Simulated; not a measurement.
# LaHg2O4I, a composed functional: a self-consistent calculation at fixed positions

Program: an electronic-structure code (development build), plane waves with its own PAW datasets. The cell is a known structure type with other elements put in, at an estimated volume, with no exact symmetry. It was generated, and needn't be a real material.

## Input

Lengths are in Å, energies in eV and positions fractional. Keys for the starting density, mixing and convergence are left out.

```yaml
crystal:
  lattice:
    - [3.85225249, 0.00857241, -0.07007775]
    - [0.00857241, 3.93851251, -0.06178177]
    - [-0.16912626, -0.14910277, 9.55289291]
  atoms:
    - { symbol: La, position: [0.957099, 0.975705, 0.982822] }
    - { symbol: Hg, position: [0.476426, 0.469745, 0.738407] }
    - { symbol: Hg, position: [0.510389, 0.502797, 0.268045] }
    - { symbol: O, position: [0.459869, 0.031139, 0.839707] }
    - { symbol: O, position: [0.038719, 0.466124, 0.851319] }
    - { symbol: O, position: [0.485873, 0.98238, 0.144921] }
    - { symbol: O, position: [0.99894, 0.530618, 0.147982] }
    - { symbol: I, position: [0.987584, 0.004349, 0.484213] }
kpoints:
  mp_grid: { grid: [5, 5, 2], shift: [0.5, 0.0, 0.0] }
magnetization:
  spin_polarized: false
scf:
  occupations: { method: fermi_dirac }
  lower_state_search: "off"
hamiltonian:
  pseudopotentials: { kind: paw }
  xc: { exchange: { rpw86: 0.27, slater: 0.73 }, correlation: lyp }
basis:
  ecutwfc: 420
```

## Result

- Free energy: -42745.1552 eV per cell, -5343.1444 eV per atom (its zero depends on the PAW datasets)
- Energy extrapolated to zero smearing: -42745.0385 eV per cell
- Valence electrons: 92
- k-points at the start of the run: 26
- Spin: not polarised

Electrons near each atom are the smooth valence density's integral over a sphere (radii in Å: La 1.40, Hg 1.40, O 0.95, I 1.40). The spheres may overlap, only waves up to 11 Å⁻¹ are summed, and the values aren't ionic charges.

| Atom | Electrons |
|---|---|
| La 1 | 8.38 |
| Hg 2 | 18.67 |
| Hg 3 | 18.45 |
| O 4 | 5.63 |
| O 5 | 5.63 |
| O 6 | 5.50 |
| O 7 | 5.50 |
| I 8 | 14.96 |

Long-wave Fourier components of the smooth valence density, as its integral over the cell times exp(-iG·r), in electrons:

| h k l | d, Å | Re | Im |
|---|---|---|---|
| 0 0 1 | 9.545 | 3.99 | -0.15 |
| 0 0 2 | 4.772 | -18.6 | 5.09 |
| 0 1 0 | 3.937 | -11.1 | -2.51 |
| 1 0 0 | 3.850 | -11.4 | -1.61 |
| 0 1 -1 | 3.680 | -9.43 | 1.23 |
| 1 0 -1 | 3.616 | -8.05 | -0.30 |
| 0 1 1 | 3.600 | 1.82 | 0.91 |
| 1 0 1 | 3.527 | 1.08 | -1.82 |
| 0 0 3 | 3.182 | -16.2 | -3.42 |
| 0 1 -2 | 3.085 | 35.9 | 1.24 |
| 1 0 -2 | 3.050 | 38.1 | 1.66 |
| 0 1 2 | 2.992 | 39.9 | 4.18 |
| 1 0 2 | 2.946 | 38.5 | 5.66 |
| 1 1 0 | 2.758 | 18.3 | 4.61 |

This state isn't known to be the ground state.
